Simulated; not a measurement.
# BBaGeH, a composed functional: a self-consistent calculation at fixed positions

Program: an electronic-structure code (development build), plane waves with its own PAW datasets. The cell is a known structure type with other elements put in, then strained and with its atoms displaced. It was generated, and needn't be a real material.

## Input

Lengths are in Å, energies in eV and positions fractional. Keys for the starting density, mixing and convergence are left out.

```yaml
crystal:
  lattice:
    - [2.065886, 3.463155, -0.033483]
    - [-2.195865, 3.538199, -0.108693]
    - [0.090558, -0.098835, 5.078375]
  atoms:
    - { symbol: B, position: [0.635277, 0.66794, 0.561823] }
    - { symbol: Ba, position: [0.009131, 0.992727, 0.014148] }
    - { symbol: Ge, position: [0.329432, 0.354155, 0.433319] }
    - { symbol: H, position: [0.653681, 0.667169, 0.885432] }
kpoints:
  mp_grid: { grid: [5, 5, 4], shift: [0.5, 0.0, 0.5] }
magnetization:
  spin_polarized: false
scf:
  occupations: { method: cold, width: 0.019 }
  lower_state_search: "off"
hamiltonian:
  pseudopotentials: { kind: paw }
  xc: { exchange: slater, correlation: lyp }
basis:
  ecutwfc: 420
```

## Result

- Free energy: -10051.0285 eV per cell, -2512.7571 eV per atom (its zero depends on the PAW datasets)
- Energy extrapolated to zero smearing: -10051.0285 eV per cell
- Valence electrons: 28
- k-points at the start of the run: 50
- Spin: not polarised

Electrons near each atom are the smooth valence density's integral over a sphere (radii in Å: B 1.15, Ba 1.40, Ge 1.40, H 0.66). The spheres may overlap, only waves up to 11 Å⁻¹ are summed, and the values aren't ionic charges.

| Atom | Electrons |
|---|---|
| B 1 | 2.30 |
| Ba 2 | 7.43 |
| Ge 3 | 12.88 |
| H 4 | 0.62 |

Long-wave Fourier components of the smooth valence density, as its integral over the cell times exp(-iG·r), in electrons:

| h k l | d, Å | Re | Im |
|---|---|---|---|
| 0 0 1 | 5.073 | -5.93 | -4.08 |
| 0 1 0 | 3.695 | -3.09 | -6.18 |
| 1 0 0 | 3.581 | -2.11 | -7.73 |
| 1 1 0 | 3.497 | -0.78 | 7.36 |
| 0 1 -1 | 3.061 | 13.4 | 4.94 |
| 1 0 1 | 2.938 | 3.70 | 8.05 |
| 1 1 -1 | 2.933 | 2.51 | -8.34 |
| 0 1 1 | 2.918 | 4.89 | 8.12 |
| 1 0 -1 | 2.913 | 12.0 | 5.94 |
| 1 1 1 | 2.828 | 10.9 | -6.23 |
| 0 0 2 | 2.537 | 8.72 | 5.96 |
| 0 1 -2 | 2.142 | -6.40 | 0.20 |
| 1 -1 0 | 2.129 | 9.81 | 1.19 |
| 1 1 -2 | 2.092 | 4.09 | 6.77 |

This state isn't known to be the ground state.
